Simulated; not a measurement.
# Ni6P2, a composed functional: a self-consistent calculation at fixed positions

Program: an electronic-structure code (development build), plane waves with its own PAW datasets. The cell is a known structure type with other elements put in, then strained and with its atoms displaced. It was generated, and needn't be a real material.

## Input

Lengths are in Å, energies in eV and positions fractional. Keys for the starting density, mixing and convergence are left out.

```yaml
crystal:
  lattice:
    - [4.928381, 0.000644, 0.00011]
    - [-2.463633, 4.271139, 0.000915]
    - [-2.4639, 1.424558, 4.660742]
  atoms:
    - { symbol: Ni, position: [0.589499, 0.7702, 0.73571] }
    - { symbol: Ni, position: [0.249967, 0.09965, 0.746119] }
    - { symbol: Ni, position: [0.912878, 0.420863, 0.763175] }
    - { symbol: Ni, position: [0.399729, 0.237065, 0.234077] }
    - { symbol: Ni, position: [0.758534, 0.929778, 0.25714] }
    - { symbol: Ni, position: [0.090672, 0.579298, 0.260682] }
    - { symbol: P, position: [0.001958, 0.007026, 0.001461] }
    - { symbol: P, position: [0.502123, 0.50402, 0.502488] }
kpoints:
  mp_grid: { grid: [5, 5, 4], shift: [0.0, 0.0, 0.0] }
magnetization:
  spin_polarized: false
scf:
  occupations: { method: fermi_dirac }
  lower_state_search: "off"
hamiltonian:
  pseudopotentials: { kind: paw }
  xc: { exchange: r2scan, correlation: pbe }
basis:
  ecutwfc: 500
```

## Result

- Free energy: -36585.1926 eV per cell, -4573.1491 eV per atom (its zero depends on the PAW datasets)
- Energy extrapolated to zero smearing: -36585.1398 eV per cell
- Valence electrons: 118
- k-points at the start of the run: 51
- Spin: not polarised

Electrons near each atom are the smooth valence density's integral over a sphere (radii in Å: Ni 1.38, P 1.39). The spheres may overlap, only waves up to 11 Å⁻¹ are summed, and the values aren't ionic charges.

| Atom | Electrons |
|---|---|
| Ni 1 | 18.07 |
| Ni 2 | 18.11 |
| Ni 3 | 18.08 |
| Ni 4 | 18.12 |
| Ni 5 | 18.04 |
| Ni 6 | 18.05 |
| P 7 | 7.02 |
| P 8 | 6.85 |

Long-wave Fourier components of the smooth valence density, as its integral over the cell times exp(-iG·r), in electrons:

| h k l | d, Å | Re | Im |
|---|---|---|---|
| 0 0 1 | 4.660 | -0.69 | 0.03 |
| 0 1 0 | 4.085 | 2.54 | -2.56 |
| 1 0 0 | 4.084 | 1.47 | -1.19 |
| 1 -1 -1 | 4.083 | -1.47 | -3.16 |
| 0 1 1 | 3.646 | 3.75 | -4.91 |
| 1 0 -1 | 3.643 | 7.82 | 0.49 |
| 1 -1 0 | 3.643 | 5.23 | 2.27 |
| 1 0 1 | 2.705 | 0.42 | -1.76 |
| 1 -1 -2 | 2.705 | 4.19 | 4.28 |
| 0 1 -1 | 2.704 | 1.86 | -2.87 |
| 1 1 0 | 2.466 | -37.4 | 1.25 |
| 1 -2 -1 | 2.465 | -28.9 | -2.33 |
| 2 -1 -1 | 2.464 | -36.5 | -1.29 |
| 0 1 2 | 2.340 | -3.00 | -1.21 |

This state isn't known to be the ground state.
